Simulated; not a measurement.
# CaSe, a composed functional: a self-consistent calculation at fixed positions

Program: an electronic-structure code (development build), plane waves with its own PAW datasets. The cell matches entry 9008607 of the Crystallography Open Database, at 1.019 times its volume per atom.

## Input

Lengths are in Å, energies in eV and positions fractional. Keys for the starting density, mixing and convergence are left out.

```yaml
crystal:
  lattice:
    - [0.0, 2.97385221, 2.97385221]
    - [2.97385221, 0.0, 2.97385221]
    - [2.97385221, 2.97385221, 0.0]
  atoms:
    - { symbol: Ca, position: [0.0, 0.0, 0.0] }
    - { symbol: Se, position: [0.5, 0.5, 0.5] }
kpoints:
  mp_grid: { grid: [5, 5, 5], shift: [0.0, 0.0, 0.0] }
magnetization:
  spin_polarized: false
scf:
  occupations: { method: fermi_dirac }
  lower_state_search: "off"
hamiltonian:
  pseudopotentials: { kind: paw }
  xc: { exchange: { slater: 0.75, rpbe: 0.25 }, correlation: lyp }
basis:
  ecutwfc: 420
```

## Result

- Free energy: -7151.4117 eV per cell, -3575.7058 eV per atom (its zero depends on the PAW datasets)
- Energy extrapolated to zero smearing: -7151.4117 eV per cell
- Valence electrons: 26
- k-points at the start of the run: 10
- Spin: not polarised

Electrons near each atom are the smooth valence density's integral over a sphere (radii in Å: Ca 1.40, Se 1.40). The spheres may overlap, only waves up to 11 Å⁻¹ are summed, and the values aren't ionic charges.

| Atom | Electrons |
|---|---|
| Ca 1 | 8.43 |
| Se 2 | 15.15 |

Long-wave Fourier components of the smooth valence density, as its integral over the cell times exp(-iG·r), in electrons:

| h k l | d, Å | Re | Im |
|---|---|---|---|
| 0 0 1 | 3.434 | -5.68 | 0.00 |
| 0 1 0 | 3.434 | -5.68 | 0.00 |
| 1 0 0 | 3.434 | -5.68 | 0.00 |
| 1 1 1 | 3.434 | -5.68 | 0.00 |
| 0 1 1 | 2.974 | 16.4 | 0.00 |
| 1 0 1 | 2.974 | 16.4 | 0.00 |
| 1 1 0 | 2.974 | 16.4 | 0.00 |
| 1 2 1 | 2.103 | 12.0 | 0.00 |
| 2 1 1 | 2.103 | 12.0 | 0.00 |
| 0 1 -1 | 2.103 | 12.0 | 0.00 |
| 1 0 -1 | 2.103 | 12.0 | 0.00 |
| 1 1 2 | 2.103 | 12.0 | 0.00 |
| 1 -1 0 | 2.103 | 12.0 | 0.00 |
| 0 1 2 | 1.793 | -3.89 | 0.00 |

This state isn't known to be the ground state.
